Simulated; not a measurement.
# Y2Pt4, a composed functional: a self-consistent calculation at fixed positions

Program: an electronic-structure code (development build), plane waves with its own PAW datasets. The cell is a known structure type with other elements put in, at an estimated volume. It was generated, and needn't be a real material.

## Input

Lengths are in Å, energies in eV and positions fractional. Keys for the starting density, mixing and convergence are left out.

```yaml
crystal:
  lattice:
    - [0.0, 3.771814, 3.771814]
    - [3.771814, 0.0, 3.771814]
    - [3.771814, 3.771814, 0.0]
  atoms:
    - { symbol: "Y", position: [0.0, 0.0, 0.0] }
    - { symbol: "Y", position: [0.25, 0.25, 0.25] }
    - { symbol: Pt, position: [0.625, 0.625, 0.625] }
    - { symbol: Pt, position: [0.125, 0.625, 0.625] }
    - { symbol: Pt, position: [0.625, 0.625, 0.125] }
    - { symbol: Pt, position: [0.625, 0.125, 0.625] }
kpoints:
  mp_grid: { grid: [4, 4, 4], shift: [0.0, 0.0, 0.0] }
magnetization:
  spin_polarized: false
scf:
  occupations: { method: fermi_dirac, width: 0.0109 }
  lower_state_search: "off"
hamiltonian:
  pseudopotentials: { kind: paw }
  xc: { exchange: { b88: 0.5, pbe: 0.5 }, correlation: lda }
basis:
  ecutwfc: 420
```

## Result

- Free energy: -58342.2442 eV per cell, -9723.7074 eV per atom (its zero depends on the PAW datasets)
- Energy extrapolated to zero smearing: -58342.2434 eV per cell
- Valence electrons: 94
- k-points at the start of the run: 8
- Spin: not polarised

Electrons near each atom are the smooth valence density's integral over a sphere (radii in Å: Y 1.40, Pt 1.40). The spheres may overlap, only waves up to 11 Å⁻¹ are summed, and the values aren't ionic charges.

| Atom | Electrons |
|---|---|
| Y 1 | 8.96 |
| Y 2 | 8.96 |
| Pt 3 | 17.27 |
| Pt 4 | 17.27 |
| Pt 5 | 17.27 |
| Pt 6 | 17.27 |

Long-wave Fourier components of the smooth valence density, as its integral over the cell times exp(-iG·r), in electrons:

| h k l | d, Å | Re | Im |
|---|---|---|---|
| 0 0 1 | 4.355 | -12.5 | 12.5 |
| 0 1 0 | 4.355 | -12.5 | 12.5 |
| 1 0 0 | 4.355 | -12.5 | 12.5 |
| 1 1 1 | 4.355 | -12.5 | -12.5 |
| 0 1 -1 | 2.667 | 8.95 | 0.00 |
| 1 0 -1 | 2.667 | 8.95 | 0.00 |
| 1 1 2 | 2.667 | 8.95 | 0.00 |
| 1 2 1 | 2.667 | 8.95 | 0.00 |
| 1 -1 0 | 2.667 | 8.95 | 0.00 |
| 2 1 1 | 2.667 | 8.95 | 0.00 |
| 0 1 2 | 2.275 | 14.8 | 14.8 |
| 0 2 1 | 2.275 | 14.8 | 14.8 |
| 1 0 2 | 2.275 | 14.8 | 14.8 |
| 1 1 -1 | 2.275 | 14.8 | -14.8 |

This state isn't known to be the ground state.
